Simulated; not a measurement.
# Mn2C2O6, PBE: a self-consistent calculation at fixed positions

Program: an electronic-structure code (development build), plane waves with its own PAW datasets. The cell matches entry 1548822 of the Crystallography Open Database, at 0.981 times its volume per atom.

## Input

Lengths are in Å, energies in eV and positions fractional. Keys for the starting density, mixing and convergence are left out.

```yaml
crystal:
  lattice:
    - [4.741749, 0.0, 0.0]
    - [-2.370874, 4.106476, 0.0]
    - [0.0, -2.737647, 5.179861]
  atoms:
    - { symbol: Mn, position: [0.0, 0.0, 0.0] }
    - { symbol: Mn, position: [0.5, 0.0, 0.5] }
    - { symbol: C, position: [0.25, 0.5, 0.75] }
    - { symbol: C, position: [0.75, 0.5, 0.25] }
    - { symbol: O, position: [0.5195, 0.5, 0.75] }
    - { symbol: O, position: [0.25, 0.7695, 0.75] }
    - { symbol: O, position: [0.9805, 0.2305, 0.75] }
    - { symbol: O, position: [0.4805, 0.5, 0.25] }
    - { symbol: O, position: [0.75, 0.2305, 0.25] }
    - { symbol: O, position: [0.0195, 0.7695, 0.25] }
kpoints:
  mp_grid: { grid: [5, 5, 4], shift: [0.0, 0.0, 0.5] }
magnetization:
  spin_polarized: false
scf:
  occupations: { method: fermi_dirac }
  lower_state_search: "off"
hamiltonian:
  pseudopotentials: { kind: paw }
  xc: pbe
basis:
  ecutwfc: 420
```

## Result

- Free energy: -11698.6841 eV per cell, -1169.8684 eV per atom (its zero depends on the PAW datasets)
- Energy extrapolated to zero smearing: -11698.4569 eV per cell
- Valence electrons: 74
- k-points at the start of the run: 30
- Spin: not polarised

Electrons near each atom are the smooth valence density's integral over a sphere (radii in Å: Mn 1.40, C 1.06, O 0.95). The spheres may overlap, only waves up to 11 Å⁻¹ are summed, and the values aren't ionic charges.

| Atom | Electrons |
|---|---|
| Mn 1 | 14.23 |
| Mn 2 | 14.23 |
| C 3 | 6.06 |
| C 4 | 6.06 |
| O 5 | 5.95 |
| O 6 | 5.95 |
| O 7 | 5.95 |
| O 8 | 5.95 |
| O 9 | 5.95 |
| O 10 | 5.95 |

Long-wave Fourier components of the smooth valence density, as its integral over the cell times exp(-iG·r), in electrons:

| h k l | d, Å | Re | Im |
|---|---|---|---|
| 1 -1 1 | 3.631 | 10.6 | 0.00 |
| 1 0 -1 | 3.631 | 10.6 | 0.00 |
| 0 1 0 | 3.631 | 10.6 | 0.00 |
| 0 1 -2 | 2.822 | 30.1 | 0.00 |
| 1 0 1 | 2.822 | 30.1 | 0.00 |
| 1 -1 -1 | 2.822 | 30.1 | 0.00 |
| 0 0 2 | 2.590 | -8.46 | 0.00 |
| 2 -1 0 | 2.371 | 11.6 | 0.00 |
| 1 -2 1 | 2.371 | 11.6 | 0.00 |
| 1 1 -1 | 2.371 | 11.6 | 0.00 |
| 1 1 -2 | 2.156 | -14.7 | 0.00 |
| 1 -2 2 | 2.156 | 14.7 | 0.00 |
| 2 -1 1 | 2.156 | -14.7 | 0.00 |
| 2 -1 -1 | 2.156 | 14.7 | 0.00 |

This state isn't known to be the ground state.
